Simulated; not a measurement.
# Cr3As3Ti3, a composed functional: a self-consistent calculation at fixed positions

Program: an electronic-structure code (development build), plane waves with its own PAW datasets. The cell is a known structure type with other elements put in, then strained and with its atoms displaced. It was generated, and needn't be a real material.

## Input

Lengths are in Å, energies in eV and positions fractional. Keys for the starting density, mixing and convergence are left out.

```yaml
crystal:
  lattice:
    - [6.801537, -0.023495, 0.03315]
    - [-3.421116, 5.923825, -0.035491]
    - [0.01704, -0.011228, 3.477641]
  atoms:
    - { symbol: Cr, position: [0.268099, 0.969997, 0.057777] }
    - { symbol: Cr, position: [0.717674, 0.718058, 0.954786] }
    - { symbol: Cr, position: [0.01102, 0.250841, 0.923199] }
    - { symbol: As, position: [0.302619, 0.701374, 0.996805] }
    - { symbol: As, position: [0.655371, 0.291939, 0.053745] }
    - { symbol: Ti, position: [0.602913, 0.99164, 0.545639] }
    - { symbol: Ti, position: [0.364278, 0.381455, 0.545211] }
    - { symbol: Ti, position: [0.006034, 0.571571, 0.430954] }
    - { symbol: As, position: [0.965167, 0.962306, 0.486958] }
kpoints:
  mp_grid: { grid: [3, 3, 5], shift: [0.5, 0.5, 0.5] }
magnetization:
  spin_polarized: false
scf:
  occupations: { method: gaussian, width: 0.155 }
  lower_state_search: "off"
hamiltonian:
  pseudopotentials: { kind: paw }
  xc:
    exchange: { pbe: { weight: 1.0, kappa: 0.625, mu: 0.1255 } }
    correlation: pbe
basis:
  ecutwfc: 420
```

## Result

- Free energy: -31866.7086 eV per cell, -3540.7454 eV per atom (its zero depends on the PAW datasets)
- Energy extrapolated to zero smearing: -31866.6591 eV per cell
- Valence electrons: 123
- k-points at the start of the run: 23
- Spin: not polarised

Electrons near each atom are the smooth valence density's integral over a sphere (radii in Å: Cr 1.40, As 1.40, Ti 1.40). The spheres may overlap, only waves up to 11 Å⁻¹ are summed, and the values aren't ionic charges.

| Atom | Electrons |
|---|---|
| Cr 1 | 14.05 |
| Cr 2 | 13.41 |
| Cr 3 | 13.55 |
| As 4 | 14.97 |
| As 5 | 14.37 |
| Ti 6 | 11.09 |
| Ti 7 | 10.79 |
| Ti 8 | 11.09 |
| As 9 | 14.53 |

Long-wave Fourier components of the smooth valence density, as its integral over the cell times exp(-iG·r), in electrons:

| h k l | d, Å | Re | Im |
|---|---|---|---|
| 1 -1 0 | 5.913 | -3.70 | 1.81 |
| 0 1 0 | 5.912 | 8.61 | 3.10 |
| 1 0 0 | 5.878 | 5.01 | -1.68 |
| 0 0 1 | 3.478 | 16.1 | 0.88 |
| 1 -2 0 | 3.420 | 4.92 | -3.11 |
| 2 -1 0 | 3.401 | 10.0 | 14.0 |
| 1 1 0 | 3.400 | 7.51 | -0.05 |
| 1 -1 1 | 3.013 | -26.1 | 4.76 |
| 0 1 -1 | 3.006 | -6.18 | 2.26 |
| 1 0 1 | 3.000 | -11.7 | -3.95 |
| 0 1 1 | 2.989 | -2.43 | 1.31 |
| 1 0 -1 | 2.986 | -6.98 | -2.18 |
| 1 -1 -1 | 2.982 | 0.18 | -12.2 |
| 2 -2 0 | 2.957 | 17.1 | 6.41 |

This state isn't known to be the ground state.
